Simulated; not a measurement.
# TmTe5, r2SCAN: a self-consistent calculation at fixed positions

Program: an electronic-structure code (development build), plane waves with its own PAW datasets. The cell is a known structure type with other elements put in, at an estimated volume. It was generated, and needn't be a real material.

## Input

Lengths are in Å, energies in eV and positions fractional. Keys for the starting density, mixing and convergence are left out.

```yaml
crystal:
  lattice:
    - [0.0, 4.345236, 4.345236]
    - [4.345236, 0.0, 4.345236]
    - [4.345236, 4.345236, 0.0]
  atoms:
    - { symbol: Tm, position: [0.0, 0.0, 0.0] }
    - { symbol: Te, position: [0.625, 0.625, 0.625] }
    - { symbol: Te, position: [0.125, 0.625, 0.625] }
    - { symbol: Te, position: [0.625, 0.625, 0.125] }
    - { symbol: Te, position: [0.625, 0.125, 0.625] }
    - { symbol: Te, position: [0.25, 0.25, 0.25] }
kpoints:
  mp_grid: { grid: [4, 4, 4], shift: [0.0, 0.0, 0.0] }
magnetization:
  spin_polarized: false
scf:
  occupations: { method: fermi_dirac }
  lower_state_search: standard
hamiltonian:
  pseudopotentials: { kind: paw }
  xc: r2scan
basis:
  ecutwfc: 500
```

## Result

- Free energy: -47895.5272 eV per cell, -7982.5879 eV per atom (its zero depends on the PAW datasets)
- Energy extrapolated to zero smearing: -47895.2875 eV per cell
- Valence electrons: 103
- k-points at the start of the run: 8
- Spin: not polarised

Electrons near each atom are the smooth valence density's integral over a sphere (radii in Å: Tm 1.40, Te 1.40). The spheres may overlap, only waves up to 11 Å⁻¹ are summed, and the values aren't ionic charges.

| Atom | Electrons |
|---|---|
| Tm 1 | 20.72 |
| Te 2 | 14.08 |
| Te 3 | 14.08 |
| Te 4 | 14.08 |
| Te 5 | 14.08 |
| Te 6 | 14.09 |

Long-wave Fourier components of the smooth valence density, as its integral over the cell times exp(-iG·r), in electrons:

| h k l | d, Å | Re | Im |
|---|---|---|---|
| 0 0 1 | 5.017 | 1.28 | 5.14 |
| 0 1 0 | 5.017 | 1.28 | 5.14 |
| 1 0 0 | 5.017 | 1.28 | 5.14 |
| 1 1 1 | 5.017 | 1.28 | -5.14 |
| 0 1 1 | 4.345 | 6.36 | 0.00 |
| 1 0 1 | 4.345 | 6.36 | 0.00 |
| 1 1 0 | 4.345 | 6.36 | 0.00 |
| 1 2 1 | 3.072 | 25.5 | 0.00 |
| 2 1 1 | 3.072 | 25.5 | 0.00 |
| 0 1 -1 | 3.072 | 25.5 | 0.00 |
| 1 0 -1 | 3.072 | 25.5 | 0.00 |
| 1 1 2 | 3.072 | 25.5 | 0.00 |
| 1 -1 0 | 3.072 | 25.5 | 0.00 |
| 0 1 2 | 2.620 | 26.2 | 19.9 |

This state isn't known to be the ground state.
